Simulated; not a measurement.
# CaO2Rh, PBE: a self-consistent calculation at fixed positions

Program: an electronic-structure code (development build), plane waves with its own PAW datasets. The cell is a known structure type with other elements put in, then strained and with its atoms displaced. It was generated, and needn't be a real material.

## Input

Lengths are in Å, energies in eV and positions fractional. Keys for the starting density, mixing and convergence are left out.

```yaml
crystal:
  lattice:
    - [3.22275, 0.009368, -0.025492]
    - [-1.603262, 2.727662, 0.004059]
    - [-0.048011, -1.838325, 5.365708]
  atoms:
    - { symbol: Ca, position: [0.033427, 0.074719, 0.985005] }
    - { symbol: O, position: [0.237451, 0.490769, 0.764447] }
    - { symbol: O, position: [0.766365, 0.529722, 0.26709] }
    - { symbol: Rh, position: [0.602305, 0.048609, 0.521647] }
kpoints:
  mp_grid: { grid: [7, 7, 4], shift: [0.5, 0.5, 0.5] }
magnetization:
  spin_polarized: false
scf:
  occupations: { method: fermi_dirac }
  lower_state_search: "off"
hamiltonian:
  pseudopotentials: { kind: paw }
  xc: pbe
basis:
  ecutwfc: 420
```

## Result

- Free energy: -9354.1247 eV per cell, -2338.5312 eV per atom (its zero depends on the PAW datasets)
- Energy extrapolated to zero smearing: -9354.0528 eV per cell
- Valence electrons: 39
- k-points at the start of the run: 98
- Spin: not polarised

Electrons near each atom are the smooth valence density's integral over a sphere (radii in Å: Ca 1.40, O 0.95, Rh 1.40). The spheres may overlap, only waves up to 11 Å⁻¹ are summed, and the values aren't ionic charges.

| Atom | Electrons |
|---|---|
| Ca 1 | 9.09 |
| O 2 | 5.74 |
| O 3 | 5.60 |
| Rh 4 | 16.15 |

Long-wave Fourier components of the smooth valence density, as its integral over the cell times exp(-iG·r), in electrons:

| h k l | d, Å | Re | Im |
|---|---|---|---|
| 0 0 1 | 5.359 | -6.44 | 2.72 |
| 1 0 0 | 2.734 | -1.97 | 4.78 |
| 1 -1 0 | 2.733 | -3.92 | 4.62 |
| 0 1 -1 | 2.696 | -6.11 | -1.16 |
| 0 0 2 | 2.680 | 6.24 | -0.03 |
| 1 0 -1 | 2.643 | 5.08 | -6.86 |
| 1 -1 1 | 2.609 | 5.00 | -2.19 |
| 0 1 0 | 2.582 | 5.39 | -4.55 |
| 1 -1 -1 | 2.291 | 19.3 | 0.17 |
| 1 0 1 | 2.270 | 17.0 | -6.95 |
| 0 1 -2 | 2.266 | 18.3 | -1.90 |
| 1 0 -2 | 2.122 | -3.79 | 1.07 |
| 1 -1 2 | 2.087 | -2.64 | 5.79 |
| 0 1 1 | 2.076 | -2.21 | 1.54 |

This state isn't known to be the ground state.
